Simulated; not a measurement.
# Gd2Ir4, HSE06: a self-consistent calculation at fixed positions

Program: an electronic-structure code (development build), plane waves with its own PAW datasets. The cell is a known structure type with other elements put in, at an estimated volume. It was generated, and needn't be a real material.

## Input

Lengths are in Å, energies in eV and positions fractional. Keys for the starting density, mixing and convergence are left out.

```yaml
crystal:
  lattice:
    - [0.0, 3.871698, 3.871698]
    - [3.871698, 0.0, 3.871698]
    - [3.871698, 3.871698, 0.0]
  atoms:
    - { symbol: Gd, position: [0.0, 0.0, 0.0], spin: 7.0 }
    - { symbol: Gd, position: [0.25, 0.25, 0.25], spin: 7.0 }
    - { symbol: Ir, position: [0.625, 0.625, 0.625], spin: 1.0 }
    - { symbol: Ir, position: [0.125, 0.625, 0.625], spin: 1.0 }
    - { symbol: Ir, position: [0.625, 0.625, 0.125], spin: 1.0 }
    - { symbol: Ir, position: [0.625, 0.125, 0.625], spin: 1.0 }
kpoints:
  mp_grid: { grid: [2, 2, 2], shift: [0, 0, 0] }
magnetization:
  spin_polarized: true
scf:
  occupations: { method: fermi_dirac }
hamiltonian:
  pseudopotentials: { kind: paw }
  xc: hse06
basis:
  ecutwfc: 420
```

## Result

The hybrid ran on the mesh above. Its free energy and density were then corrected to a 4×4×4 mesh, by adding the change that a PBE run showed between the two meshes.

- Free energy: -66422.3644 eV per cell, -11070.3941 eV per atom (its zero depends on the PAW datasets)
- Valence electrons: 104
- Spin: collinear
- Total spin moment of the cell: about 13.5 μB

Electrons near each atom are the smooth valence density's integral over a sphere (radii in Å: Gd 1.40, Ir 1.40). The spheres may overlap, only waves up to 11 Å⁻¹ are summed, and the values aren't ionic charges. The spin moments are the program's own, from other spheres that don't overlap.

| Atom | Electrons | Spin moment, μB |
|---|---|---|
| Gd 1 | 15.66 | 7.16 |
| Gd 2 | 15.66 | 7.16 |
| Ir 3 | 16.00 | -0.31 |
| Ir 4 | 16.00 | -0.31 |
| Ir 5 | 16.00 | -0.31 |
| Ir 6 | 16.00 | -0.31 |

Long-wave Fourier components of the smooth valence density, as its integral over the cell times exp(-iG·r), in electrons:

| h k l | d, Å | Re | Im |
|---|---|---|---|
| 0 1 0 | 4.471 | -5.20 | 5.20 |
| 1 0 0 | 4.471 | -5.20 | 5.20 |
| 0 0 1 | 4.471 | -5.20 | 5.20 |
| 1 1 1 | 4.471 | -5.20 | -5.20 |
| 1 -1 0 | 2.738 | 18.8 | 0.00 |
| 0 1 -1 | 2.738 | 18.8 | 0.00 |
| 1 0 -1 | 2.738 | 18.9 | 0.00 |
| 1 2 1 | 2.738 | 18.9 | 0.00 |
| 2 1 1 | 2.738 | 18.8 | 0.00 |
| 1 1 2 | 2.738 | 18.8 | 0.00 |
| 0 2 1 | 2.335 | 18.4 | 18.4 |
| 1 2 0 | 2.335 | 18.4 | 18.4 |
| 1 -1 1 | 2.335 | 18.4 | -18.4 |
| 1 -1 -1 | 2.335 | 18.4 | 18.4 |

This state isn't known to be the ground state.
